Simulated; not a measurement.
# SiO3, a composed functional: a self-consistent calculation at fixed positions

Program: an electronic-structure code (development build), plane waves with its own PAW datasets. The system is an isolated atom, molecule or cluster in a periodic box.

## Input

Lengths are in Å, energies in eV and positions fractional. Keys for the starting density, mixing and convergence are left out.

```yaml
crystal:
  lattice:
    - [11.717724, 0.0, 0.0]
    - [0.0, 11.717724, 0.0]
    - [0.0, 0.0, 11.717724]
  atoms:
    - { symbol: Si, position: [0.5, 0.5, 0.5] }
    - { symbol: O, position: [0.618524962, 0.567793128, 0.450927451] }
    - { symbol: O, position: [0.5, 0.364145385, 0.4622251] }
    - { symbol: O, position: [0.381475038, 0.567793128, 0.450927451] }
kpoints:
  mp_grid: { grid: [1, 1, 1], shift: [0.0, 0.0, 0.0] }
magnetization:
  spin_polarized: false
scf:
  occupations: { method: cold, width: 0.0106 }
  lower_state_search: "off"
hamiltonian:
  pseudopotentials: { kind: paw }
  xc: { exchange: { b88: 0.88, rpbe: 0.12 }, correlation: pbe }
basis:
  ecutwfc: 420
```

## Result

- Free energy: -2338.3089 eV per cell, -584.5772 eV per atom (its zero depends on the PAW datasets)
- Energy extrapolated to zero smearing: -2338.3093 eV per cell
- Valence electrons: 22
- k-points at the start of the run: 1
- Spin: not polarised

Electrons near each atom are the smooth valence density's integral over a sphere (radii in Å: Si 1.40, O 0.95). The spheres may overlap, only waves up to 11 Å⁻¹ are summed, and the values aren't ionic charges.

| Atom | Electrons |
|---|---|
| Si 1 | 5.27 |
| O 2 | 5.44 |
| O 3 | 5.48 |
| O 4 | 5.44 |

Long-wave Fourier components of the smooth valence density, as its integral over the cell times exp(-iG·r), in electrons:

| h k l | d, Å | Re | Im |
|---|---|---|---|
| 0 0 1 | 11.718 | -20.6 | -5.18 |
| 0 1 0 | 11.718 | -18.1 | 0.44 |
| 1 0 0 | 11.718 | -18.0 | 0.00 |
| 0 1 1 | 8.286 | 17.3 | 3.94 |
| 0 1 -1 | 8.286 | 16.4 | -4.59 |
| 1 0 1 | 8.286 | 16.9 | 4.11 |
| 1 0 -1 | 8.286 | 16.9 | -4.11 |
| 1 1 0 | 8.286 | 14.6 | 0.90 |
| 1 -1 0 | 8.286 | 14.6 | -0.90 |
| 1 1 1 | 6.765 | -13.7 | -4.25 |
| 1 1 -1 | 6.765 | -13.6 | 2.41 |
| 1 -1 1 | 6.765 | -13.6 | -2.41 |
| 1 -1 -1 | 6.765 | -13.7 | 4.25 |
| 0 0 2 | 5.859 | 16.7 | 9.19 |

This state isn't known to be the ground state.
